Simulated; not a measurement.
# O7Ca3Mn2, PBE +U: a self-consistent calculation at fixed positions

Program: an electronic-structure code (development build), plane waves with its own PAW datasets. The cell is strained, with displaced atoms. It was generated, and needn't be a real material.

## Input

Lengths are in Å, energies in eV and positions fractional. Keys for the starting density, mixing and convergence are left out.

```yaml
crystal:
  lattice:
    - [-0.005921, 3.755648, -0.077006]
    - [3.824417, -0.005921, -0.009168]
    - [1.933418, 2.077888, -10.228328]
  atoms:
    - { symbol: O, position: [0.893323, 0.030476, 0.983835] }
    - { symbol: Ca, position: [0.312867, 0.325581, 0.36657] }
    - { symbol: Ca, position: [0.742791, 0.649777, 0.619878] }
    - { symbol: O, position: [0.652279, 0.113071, 0.80737] }
    - { symbol: O, position: [0.158212, 0.581252, 0.810467] }
    - { symbol: O, position: [0.404909, 0.001715, 0.168817] }
    - { symbol: O, position: [0.887963, 0.433952, 0.172804] }
    - { symbol: Mn, position: [0.166901, 0.07264, 0.797094], spin: -0.42 }
    - { symbol: Mn, position: [0.922812, 0.944639, 0.182569], spin: -0.42 }
    - { symbol: O, position: [0.177941, 0.225494, 0.605155] }
    - { symbol: O, position: [0.7382, 0.889052, 0.416494] }
    - { symbol: Ca, position: [0.495577, 0.550604, 0.001039] }
kpoints:
  mp_grid: { grid: [5, 5, 2], shift: [0.0, 0.5, 0.5] }
magnetization:
  spin_polarized: true
scf:
  occupations: { method: fermi_dirac }
  lower_state_search: "off"
hamiltonian:
  pseudopotentials: { kind: paw }
  xc: pbe
  hubbard:
    projectors: all-electron-ortho-atomic
    sites: [{ species: Mn, l: d, u_eff: 5.92 }]
basis:
  ecutwfc: 420
```

## Result

- Free energy: -17221.8059 eV per cell, -1435.1505 eV per atom (its zero depends on the PAW datasets)
- Valence electrons: 102
- Spin: collinear
- Total spin moment of the cell: about -6.0 μB

Electrons near each atom are the smooth valence density's integral over a sphere (radii in Å: O 0.95, Ca 1.40, Mn 1.40). The spheres may overlap, only waves up to 11 Å⁻¹ are summed, and the values aren't ionic charges. The spin moments are the program's own, from other spheres that don't overlap.

| Atom | Electrons | Spin moment, μB |
|---|---|---|
| O 1 | 5.59 | 0.43 |
| Ca 2 | 8.43 | 0.00 |
| Ca 3 | 8.57 | 0.00 |
| O 4 | 5.68 | 0.31 |
| O 5 | 5.70 | 0.15 |
| O 6 | 5.75 | 0.13 |
| O 7 | 5.72 | 0.12 |
| Mn 8 | 15.50 | -3.08 |
| Mn 9 | 15.26 | -3.17 |
| O 10 | 5.60 | 0.20 |
| O 11 | 5.57 | 0.10 |
| Ca 12 | 8.50 | -0.01 |

Long-wave Fourier components of the smooth valence density, as its integral over the cell times exp(-iG·r), in electrons:

| h k l | d, Å | Re | Im |
|---|---|---|---|
| 0 0 1 | 10.179 | 12.3 | 1.92 |
| 0 0 2 | 5.089 | -16.1 | -3.87 |
| 0 1 1 | 3.762 | 10.8 | -1.06 |
| 0 1 0 | 3.755 | 17.2 | -5.18 |
| 1 0 1 | 3.718 | 14.1 | 0.69 |
| 1 0 0 | 3.665 | 11.5 | -0.22 |
| 0 0 3 | 3.393 | -15.4 | -5.13 |
| 1 0 2 | 3.342 | -0.36 | 1.75 |
| 0 1 2 | 3.339 | -6.14 | 6.80 |
| 0 1 -1 | 3.325 | 2.47 | 3.24 |
| 1 0 -1 | 3.230 | -7.01 | 0.70 |
| 1 0 3 | 2.817 | -21.5 | 6.51 |
| 0 1 3 | 2.794 | -23.1 | -4.87 |
| 0 1 -2 | 2.781 | -18.4 | 3.86 |

This state isn't known to be the ground state.
